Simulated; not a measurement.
# C3SnH4Cl2, r2SCAN: a self-consistent calculation at fixed positions

Program: an electronic-structure code (development build), plane waves with its own PAW datasets. The system is an isolated atom, molecule or cluster in a periodic box.

## Input

Lengths are in Å, energies in eV and positions fractional. Keys for the starting density, mixing and convergence are left out.

```yaml
crystal:
  lattice:
    - [14.227202, 0.0, 0.0]
    - [0.0, 18.123384, 0.0]
    - [0.0, 0.0, 17.141677]
  atoms:
    - { symbol: C, position: [0.470555239, 0.41184477, 0.615011528] }
    - { symbol: Sn, position: [0.468765234, 0.497060513, 0.525893537] }
    - { symbol: C, position: [0.477119677, 0.562454011, 0.464531094] }
    - { symbol: C, position: [0.478164637, 0.623525892, 0.395886167] }
    - { symbol: H, position: [0.413106297, 0.422705297, 0.657131167] }
    - { symbol: Cl, position: [0.439890136, 0.324296318, 0.573281694] }
    - { symbol: H, position: [0.538092377, 0.40560807, 0.638880198] }
    - { symbol: H, position: [0.41763375, 0.654232604, 0.39861395] }
    - { symbol: Cl, position: [0.586893703, 0.675703682, 0.408809043] }
    - { symbol: H, position: [0.470327621, 0.598039101, 0.342868833] }
kpoints:
  mp_grid: { grid: [1, 1, 1], shift: [0.0, 0.0, 0.0] }
magnetization:
  spin_polarized: false
scf:
  occupations: { method: fixed }
  lower_state_search: "off"
hamiltonian:
  pseudopotentials: { kind: paw }
  xc: r2scan
basis:
  ecutwfc: 500
```

## Result

- Free energy: -9017.2796 eV per cell, -901.7280 eV per atom (its zero depends on the PAW datasets)
- Valence electrons: 44
- k-points at the start of the run: 1
- Spin: not polarised

Electrons near each atom are the smooth valence density's integral over a sphere (radii in Å: C 1.06, Sn 1.40, H 0.66, Cl 1.28). The spheres may overlap, only waves up to 11 Å⁻¹ are summed, and the values aren't ionic charges.

| Atom | Electrons |
|---|---|
| C 1 | 4.26 |
| Sn 2 | 13.15 |
| C 3 | 4.31 |
| C 4 | 4.44 |
| H 5 | 0.85 |
| Cl 6 | 6.33 |
| H 7 | 0.92 |
| H 8 | 0.97 |
| Cl 9 | 6.29 |
| H 10 | 0.97 |

Long-wave Fourier components of the smooth valence density, as its integral over the cell times exp(-iG·r), in electrons:

| h k l | d, Å | Re | Im |
|---|---|---|---|
| 0 1 0 | 18.123 | -32.7 | 2.42 |
| 0 0 1 | 17.142 | -37.9 | 0.91 |
| 1 0 0 | 14.227 | -40.6 | -4.27 |
| 0 1 1 | 12.454 | 39.5 | -3.73 |
| 0 1 -1 | 12.454 | 17.6 | -0.15 |
| 1 1 0 | 11.191 | 25.7 | 2.37 |
| 1 -1 0 | 11.191 | 35.4 | 6.12 |
| 1 0 1 | 10.948 | 38.3 | 2.77 |
| 1 0 -1 | 10.948 | 31.7 | 5.02 |
| 1 1 1 | 9.371 | -34.3 | -0.71 |
| 1 1 -1 | 9.371 | -11.1 | -3.91 |
| 1 -1 1 | 9.371 | -22.6 | -3.34 |
| 1 -1 -1 | 9.371 | -38.9 | -7.29 |
| 0 2 0 | 9.062 | 10.4 | -2.88 |

This state isn't known to be the ground state.
